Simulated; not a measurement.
# AgY, a composed functional: a self-consistent calculation at fixed positions

Program: an electronic-structure code (development build), plane waves with its own PAW datasets. The cell matches entry 1509564 of the Crystallography Open Database, at 1.036 times its volume per atom.

## Input

Lengths are in Å, energies in eV and positions fractional. Keys for the starting density, mixing and convergence are left out.

```yaml
crystal:
  lattice:
    - [3.652313, 0.0, 0.0]
    - [0.0, 3.652313, 0.0]
    - [0.0, 0.0, 3.652313]
  atoms:
    - { symbol: Ag, position: [0.0, 0.0, 0.0] }
    - { symbol: "Y", position: [0.5, 0.5, 0.5] }
kpoints:
  mp_grid: { grid: [5, 5, 5], shift: [0.0, 0.0, 0.0] }
magnetization:
  spin_polarized: false
scf:
  occupations: { method: fermi_dirac }
  lower_state_search: "off"
hamiltonian:
  pseudopotentials: { kind: paw }
  xc: { exchange: r2scan, correlation: pbesol }
basis:
  ecutwfc: 500
```

## Result

- Free energy: -11479.5876 eV per cell, -5739.7938 eV per atom (its zero depends on the PAW datasets)
- Energy extrapolated to zero smearing: -11479.5734 eV per cell
- Valence electrons: 30
- k-points at the start of the run: 10
- Spin: not polarised

Electrons near each atom are the smooth valence density's integral over a sphere (radii in Å: Ag 1.40, Y 1.40). The spheres may overlap, only waves up to 11 Å⁻¹ are summed, and the values aren't ionic charges.

| Atom | Electrons |
|---|---|
| Ag 1 | 18.14 |
| Y 2 | 8.76 |

Long-wave Fourier components of the smooth valence density, as its integral over the cell times exp(-iG·r), in electrons:

| h k l | d, Å | Re | Im |
|---|---|---|---|
| 0 0 1 | 3.652 | 8.03 | 0.00 |
| 0 1 0 | 3.652 | 8.03 | 0.00 |
| 1 0 0 | 3.652 | 8.03 | 0.00 |
| 0 1 1 | 2.583 | 15.4 | 0.00 |
| 0 1 -1 | 2.583 | 15.4 | 0.00 |
| 1 0 1 | 2.583 | 15.4 | 0.00 |
| 1 0 -1 | 2.583 | 15.4 | 0.00 |
| 1 1 0 | 2.583 | 15.4 | 0.00 |
| 1 -1 0 | 2.583 | 15.4 | 0.00 |
| 1 1 1 | 2.109 | 5.61 | 0.00 |
| 1 1 -1 | 2.109 | 5.61 | 0.00 |
| 1 -1 1 | 2.109 | 5.61 | 0.00 |
| 1 -1 -1 | 2.109 | 5.61 | 0.00 |
| 0 0 2 | 1.826 | 9.58 | 0.00 |

This state isn't known to be the ground state.
